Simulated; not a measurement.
# Mn4Ge4Mg3, a composed functional: a self-consistent calculation at fixed positions

Program: an electronic-structure code (development build), plane waves with its own PAW datasets. The cell is a crystal's, with a point defect. It was generated, and needn't be a real material.

## Input

Lengths are in Å, energies in eV and positions fractional. Keys for the starting density, mixing and convergence are left out.

```yaml
crystal:
  lattice:
    - [7.891818, 0.107089, -0.042967]
    - [0.053544, 3.961288, -0.024495]
    - [-0.035456, -0.040426, 6.674653]
  atoms:
    - { symbol: Mn, position: [0.364875, 0.259786, 0.498295] }
    - { symbol: Mn, position: [0.890259, 0.25552, 0.481215] }
    - { symbol: Mn, position: [0.12096, 0.693867, 0.512717] }
    - { symbol: Mn, position: [0.620317, 0.730924, 0.480722] }
    - { symbol: Ge, position: [0.105374, 0.238717, 0.751005] }
    - { symbol: Ge, position: [0.622546, 0.255763, 0.715592] }
    - { symbol: Ge, position: [0.404425, 0.847017, 0.246007] }
    - { symbol: Ge, position: [0.872358, 0.795664, 0.248905] }
    - { symbol: Mg, position: [0.107954, 0.321861, 0.142717] }
    - { symbol: Mg, position: [0.595071, 0.288727, 0.158398] }
    - { symbol: Mg, position: [0.868974, 0.788304, 0.838153] }
kpoints:
  mp_grid: { grid: [3, 5, 3], shift: [0.5, 0.5, 0.0] }
magnetization:
  spin_polarized: false
scf:
  occupations: { method: gaussian, width: 0.0261 }
  lower_state_search: "off"
hamiltonian:
  pseudopotentials: { kind: paw }
  xc: { exchange: r2scan, correlation: pbe }
basis:
  ecutwfc: 500
```

## Result

- Free energy: -38597.0036 eV per cell, -3508.8185 eV per atom (its zero depends on the PAW datasets)
- Energy extrapolated to zero smearing: -38597.0015 eV per cell
- Valence electrons: 146
- k-points at the start of the run: 23
- Spin: not polarised

Electrons near each atom are the smooth valence density's integral over a sphere (radii in Å: Mn 1.40, Ge 1.40, Mg 1.40). The spheres may overlap, only waves up to 11 Å⁻¹ are summed, and the values aren't ionic charges.

| Atom | Electrons |
|---|---|
| Mn 1 | 14.43 |
| Mn 2 | 14.57 |
| Mn 3 | 14.42 |
| Mn 4 | 14.59 |
| Ge 5 | 13.16 |
| Ge 6 | 13.05 |
| Ge 7 | 13.23 |
| Ge 8 | 13.21 |
| Mg 9 | 8.90 |
| Mg 10 | 8.97 |
| Mg 11 | 8.90 |

Long-wave Fourier components of the smooth valence density, as its integral over the cell times exp(-iG·r), in electrons:

| h k l | d, Å | Re | Im |
|---|---|---|---|
| 1 0 0 | 7.889 | 6.58 | 7.62 |
| 0 0 1 | 6.674 | -41.9 | -9.55 |
| 1 0 -1 | 5.122 | 5.38 | -6.92 |
| 1 0 1 | 5.069 | 1.99 | 11.2 |
| 0 1 0 | 3.960 | -0.28 | -10.2 |
| 2 0 0 | 3.945 | 12.9 | -7.75 |
| 1 1 0 | 3.578 | -12.4 | 5.53 |
| 1 -1 0 | 3.502 | 5.06 | -0.64 |
| 0 1 -1 | 3.424 | -16.1 | 2.01 |
| 2 0 -1 | 3.412 | -23.1 | 3.25 |
| 0 1 1 | 3.388 | 25.0 | -4.06 |
| 2 0 1 | 3.380 | 23.6 | -6.52 |
| 0 0 2 | 3.337 | -4.86 | -8.27 |
| 1 1 -1 | 3.174 | 4.42 | -2.50 |

This state isn't known to be the ground state.
